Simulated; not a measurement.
# Ga4Se4, r2SCAN: a self-consistent calculation at fixed positions

Program: an electronic-structure code (development build), plane waves with its own PAW datasets. The cell is strained, with displaced atoms. It was generated, and needn't be a real material.

## Input

Lengths are in Å, energies in eV and positions fractional. Keys for the starting density, mixing and convergence are left out.

```yaml
crystal:
  lattice:
    - [3.794467, 0.037308, 0.024357]
    - [-1.864923, 3.201867, -0.005662]
    - [0.103617, 0.032009, 15.648955]
  atoms:
    - { symbol: Ga, position: [0.319268, 0.583262, 0.179554] }
    - { symbol: Ga, position: [0.677945, 0.345024, 0.66747] }
    - { symbol: Ga, position: [0.265273, 0.661322, 0.322467] }
    - { symbol: Ga, position: [0.718588, 0.381258, 0.820913] }
    - { symbol: Se, position: [0.271327, 0.638666, 0.604718] }
    - { symbol: Se, position: [0.659803, 0.372754, 0.078957] }
    - { symbol: Se, position: [0.27793, 0.592912, 0.879987] }
    - { symbol: Se, position: [0.654306, 0.278467, 0.393533] }
kpoints:
  mp_grid: { grid: [6, 6, 2], shift: [0.5, 0.5, 0.5] }
magnetization:
  spin_polarized: false
scf:
  occupations: { method: fermi_dirac }
  lower_state_search: "off"
hamiltonian:
  pseudopotentials: { kind: paw }
  xc: r2scan
basis:
  ecutwfc: 500
```

## Result

- Free energy: -37076.4368 eV per cell, -4634.5546 eV per atom (its zero depends on the PAW datasets)
- Energy extrapolated to zero smearing: -37076.4340 eV per cell
- Valence electrons: 116
- k-points at the start of the run: 36
- Spin: not polarised

Electrons near each atom are the smooth valence density's integral over a sphere (radii in Å: Ga 1.40, Se 1.40). The spheres may overlap, only waves up to 11 Å⁻¹ are summed, and the values aren't ionic charges.

| Atom | Electrons |
|---|---|
| Ga 1 | 12.01 |
| Ga 2 | 12.38 |
| Ga 3 | 12.32 |
| Ga 4 | 12.50 |
| Se 5 | 15.30 |
| Se 6 | 14.93 |
| Se 7 | 15.36 |
| Se 8 | 15.17 |

Long-wave Fourier components of the smooth valence density, as the integral over the cell of the density times exp(-iG·r), in electrons:

| h k l | d, Å | Re | Im |
|---|---|---|---|
| 0 0 1 | 15.648 | -0.43 | 2.76 |
| 0 0 2 | 7.824 | -12.4 | 1.57 |
| 0 0 3 | 5.216 | 3.97 | -0.90 |
| 0 0 4 | 3.912 | -51.1 | -11.4 |
| 1 0 0 | 3.297 | -27.4 | -3.90 |
| 1 -1 0 | 3.241 | -41.1 | -1.26 |
| 1 0 1 | 3.235 | -7.25 | 5.80 |
| 0 1 0 | 3.220 | -52.3 | -5.88 |
| 1 0 -1 | 3.218 | 6.09 | -1.73 |
| 1 -1 1 | 3.179 | 15.2 | -3.02 |
| 1 -1 -1 | 3.168 | 4.51 | 2.13 |
| 0 1 1 | 3.156 | -4.53 | -5.96 |
| 0 1 -1 | 3.151 | -11.5 | 3.92 |
| 0 0 5 | 3.130 | 6.83 | -14.7 |

This state isn't known to be the ground state.
